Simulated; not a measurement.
# LaZn4As3, PBE: a self-consistent calculation at fixed positions

Program: an electronic-structure code (development build), plane waves with its own PAW datasets. The cell is a known structure type with other elements put in, then strained and with its atoms displaced. It was generated, and needn't be a real material.

## Input

Lengths are in Å, energies in eV and positions fractional. Keys for the starting density, mixing and convergence are left out.

```yaml
crystal:
  lattice:
    - [2.126705, 3.835249, 0.016942]
    - [-2.189841, 3.871701, -0.028659]
    - [0.140841, -2.586756, 11.368098]
  atoms:
    - { symbol: La, position: [0.47975, 0.483602, 0.491365] }
    - { symbol: Zn, position: [0.154059, 0.084813, 0.281191] }
    - { symbol: Zn, position: [0.887604, 0.892215, 0.726047] }
    - { symbol: Zn, position: [0.30511, 0.296919, 0.914824] }
    - { symbol: Zn, position: [0.747578, 0.74613, 0.10845] }
    - { symbol: As, position: [0.257529, 0.197111, 0.68264] }
    - { symbol: As, position: [0.792345, 0.775086, 0.329902] }
    - { symbol: As, position: [0.067743, 0.953187, 0.015485] }
kpoints:
  mp_grid: { grid: [5, 5, 2], shift: [0.5, 0.0, 0.0] }
magnetization:
  spin_polarized: false
scf:
  occupations: { method: fermi_dirac, width: 0.0122 }
  lower_state_search: "off"
hamiltonian:
  pseudopotentials: { kind: paw }
  xc: pbe
basis:
  ecutwfc: 420
```

## Result

- Free energy: -34096.8650 eV per cell, -4262.1081 eV per atom (its zero depends on the PAW datasets)
- Energy extrapolated to zero smearing: -34096.8643 eV per cell
- Valence electrons: 104
- k-points at the start of the run: 26
- Spin: not polarised

Electrons near each atom are the smooth valence density's integral over a sphere (radii in Å: La 1.40, Zn 1.40, As 1.40). The spheres may overlap, only waves up to 11 Å⁻¹ are summed, and the values aren't ionic charges.

| Atom | Electrons |
|---|---|
| La 1 | 8.21 |
| Zn 2 | 11.18 |
| Zn 3 | 11.15 |
| Zn 4 | 11.03 |
| Zn 5 | 11.14 |
| As 6 | 14.09 |
| As 7 | 14.21 |
| As 8 | 13.99 |

Long-wave Fourier components of the smooth valence density, as its integral over the cell times exp(-iG·r), in electrons:

| h k l | d, Å | Re | Im |
|---|---|---|---|
| 0 0 1 | 11.362 | 6.45 | -2.75 |
| 0 0 2 | 5.681 | -7.68 | -0.59 |
| 1 1 -1 | 3.830 | 15.8 | 0.38 |
| 0 0 3 | 3.787 | 32.7 | -6.54 |
| 0 1 0 | 3.761 | 23.4 | 4.76 |
| 1 1 0 | 3.756 | -19.2 | 6.36 |
| 1 0 0 | 3.723 | 16.5 | -6.90 |
| 0 1 -1 | 3.717 | -11.4 | 3.35 |
| 1 0 -1 | 3.639 | -6.91 | -0.75 |
| 1 1 -2 | 3.515 | 26.1 | 1.65 |
| 1 0 1 | 3.445 | 24.5 | -7.57 |
| 0 1 1 | 3.439 | 27.1 | 1.48 |
| 1 1 1 | 3.350 | -12.0 | 2.21 |
| 0 1 -2 | 3.342 | -16.3 | 5.11 |

This state isn't known to be the ground state.
